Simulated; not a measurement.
# F6TiK2, HSE06: a self-consistent calculation at fixed positions

Program: an electronic-structure code (development build), plane waves with its own PAW datasets. The cell is strained, with displaced atoms. It was generated, and needn't be a real material.

## Input

Lengths are in Å, energies in eV and positions fractional. Keys for the starting density, mixing and convergence are left out.

```yaml
crystal:
  lattice:
    - [5.726615, -0.028244, -0.025522]
    - [-2.887768, 4.97435, 0.020914]
    - [-0.020792, 0.00767, 4.694411]
  atoms:
    - { symbol: F, position: [0.141073, 0.836066, 0.230987] }
    - { symbol: F, position: [0.172478, 0.314942, 0.263347] }
    - { symbol: F, position: [0.677251, 0.864875, 0.240771] }
    - { symbol: F, position: [0.82646, 0.168069, 0.769852] }
    - { symbol: F, position: [0.320959, 0.174045, 0.762794] }
    - { symbol: F, position: [0.831182, 0.657773, 0.748191] }
    - { symbol: Ti, position: [0.004255, 0.993413, 0.996631] }
    - { symbol: K, position: [0.340999, 0.698579, 0.705445] }
    - { symbol: K, position: [0.640282, 0.296235, 0.320643] }
kpoints:
  mp_grid: { grid: [2, 2, 2], shift: [0, 0, 0] }
magnetization:
  spin_polarized: false
scf:
  occupations: { method: cold, width: 0.0798 }
hamiltonian:
  pseudopotentials: { kind: paw }
  xc: hse06
basis:
  ecutwfc: 420
```

## Result

The hybrid ran on the mesh above. Its free energy and density were then corrected to a 4×4×4 mesh, by adding the change that a PBE run showed between the two meshes.

- Free energy: -10437.3169 eV per cell, -1159.7019 eV per atom (its zero depends on the PAW datasets)
- Valence electrons: 72
- k-points at the start of the run: 8
- Spin: not polarised

Electrons near each atom are the smooth valence density's integral over a sphere (radii in Å: F 0.96, Ti 1.40, K 1.40). The spheres may overlap, only waves up to 11 Å⁻¹ are summed, and the values aren't ionic charges.

| Atom | Electrons |
|---|---|
| F 1 | 6.76 |
| F 2 | 6.71 |
| F 3 | 6.73 |
| F 4 | 6.72 |
| F 5 | 6.73 |
| F 6 | 6.71 |
| Ti 7 | 11.44 |
| K 8 | 7.82 |
| K 9 | 7.85 |

Long-wave Fourier components of the smooth valence density, as its integral over the cell times exp(-iG·r), in electrons:

| h k l | d, Å | Re | Im |
|---|---|---|---|
| 1 -1 0 | 4.981 | 8.79 | -1.42 |
| 0 1 0 | 4.960 | 12.7 | -1.27 |
| 1 0 0 | 4.938 | 8.74 | -0.01 |
| 0 0 1 | 4.694 | 6.07 | 0.60 |
| 1 -1 -1 | 3.432 | 8.25 | 1.14 |
| 0 1 1 | 3.415 | 9.48 | -0.95 |
| 1 0 -1 | 3.413 | 11.1 | -0.12 |
| 0 1 -1 | 3.404 | 10.8 | 3.64 |
| 1 -1 1 | 3.400 | 10.4 | -1.46 |
| 1 0 1 | 3.392 | 9.07 | -0.69 |
| 1 -2 0 | 2.876 | 5.08 | 2.74 |
| 2 -1 0 | 2.863 | 5.91 | -4.58 |
| 1 1 0 | 2.851 | 5.24 | 2.18 |
| 2 -2 0 | 2.490 | -11.0 | -2.91 |

This state isn't known to be the ground state.
